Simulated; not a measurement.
# Ba2Br2F2, ωPBEh: a self-consistent calculation at fixed positions

Program: an electronic-structure code (development build), plane waves with its own PAW datasets. The cell is strained, with displaced atoms. It was generated, and needn't be a real material.

## Input

Lengths are in Å, energies in eV and positions fractional. Keys for the starting density, mixing and convergence are left out.

```yaml
crystal:
  lattice:
    - [4.464051, -0.025081, -0.066188]
    - [-0.025081, 4.442276, 0.085304]
    - [-0.109251, 0.140804, 7.175848]
  atoms:
    - { symbol: Ba, position: [0.25422, 0.288154, 0.187931] }
    - { symbol: Ba, position: [0.751951, 0.701159, 0.825119] }
    - { symbol: Br, position: [0.238044, 0.242387, 0.676621] }
    - { symbol: Br, position: [0.723498, 0.78919, 0.358461] }
    - { symbol: F, position: [0.719344, 0.257504, 0.00941] }
    - { symbol: F, position: [0.230698, 0.78001, 0.003871] }
kpoints:
  mp_grid: { grid: [2, 2, 2], shift: [0, 0, 0] }
magnetization:
  spin_polarized: false
scf:
  occupations: { method: fermi_dirac }
hamiltonian:
  pseudopotentials: { kind: paw }
  xc: wpbeh
basis:
  ecutwfc: 420
```

## Result

The hybrid ran on the mesh above. Its free energy and density were then corrected to a 4×4×3 mesh, by adding the change that a PBE run showed between the two meshes.

- Free energy: -19099.4825 eV per cell, -3183.2471 eV per atom (its zero depends on the PAW datasets)
- Valence electrons: 48
- k-points at the start of the run: 8
- Spin: not polarised

Electrons near each atom are the smooth valence density's integral over a sphere (radii in Å: Ba 1.40, Br 1.40, F 0.96). The spheres may overlap, only waves up to 11 Å⁻¹ are summed, and the values aren't ionic charges.

| Atom | Electrons |
|---|---|
| Ba 1 | 7.36 |
| Ba 2 | 7.40 |
| Br 3 | 6.16 |
| Br 4 | 6.15 |
| F 5 | 6.78 |
| F 6 | 6.77 |

Long-wave Fourier components of the smooth valence density, as its integral over the cell times exp(-iG·r), in electrons:

| h k l | d, Å | Re | Im |
|---|---|---|---|
| 0 0 1 | 7.170 | 13.6 | -0.09 |
| 1 0 0 | 4.462 | -0.97 | -0.13 |
| 0 1 0 | 4.440 | -0.82 | -0.33 |
| 0 1 1 | 3.841 | -2.98 | -1.34 |
| 1 0 -1 | 3.840 | 1.70 | -1.50 |
| 1 0 1 | 3.739 | -1.94 | 0.58 |
| 0 1 -1 | 3.711 | 0.99 | 0.40 |
| 0 0 2 | 3.585 | 2.93 | 0.18 |
| 1 -1 0 | 3.164 | 2.41 | -2.09 |
| 1 1 0 | 3.131 | -2.08 | 0.21 |
| 1 -1 -1 | 2.948 | -13.0 | -4.73 |
| 1 1 1 | 2.876 | 13.1 | -0.30 |
| 1 1 -1 | 2.863 | 9.00 | 0.97 |
| 1 -1 1 | 2.844 | -8.43 | -3.06 |

This state isn't known to be the ground state.
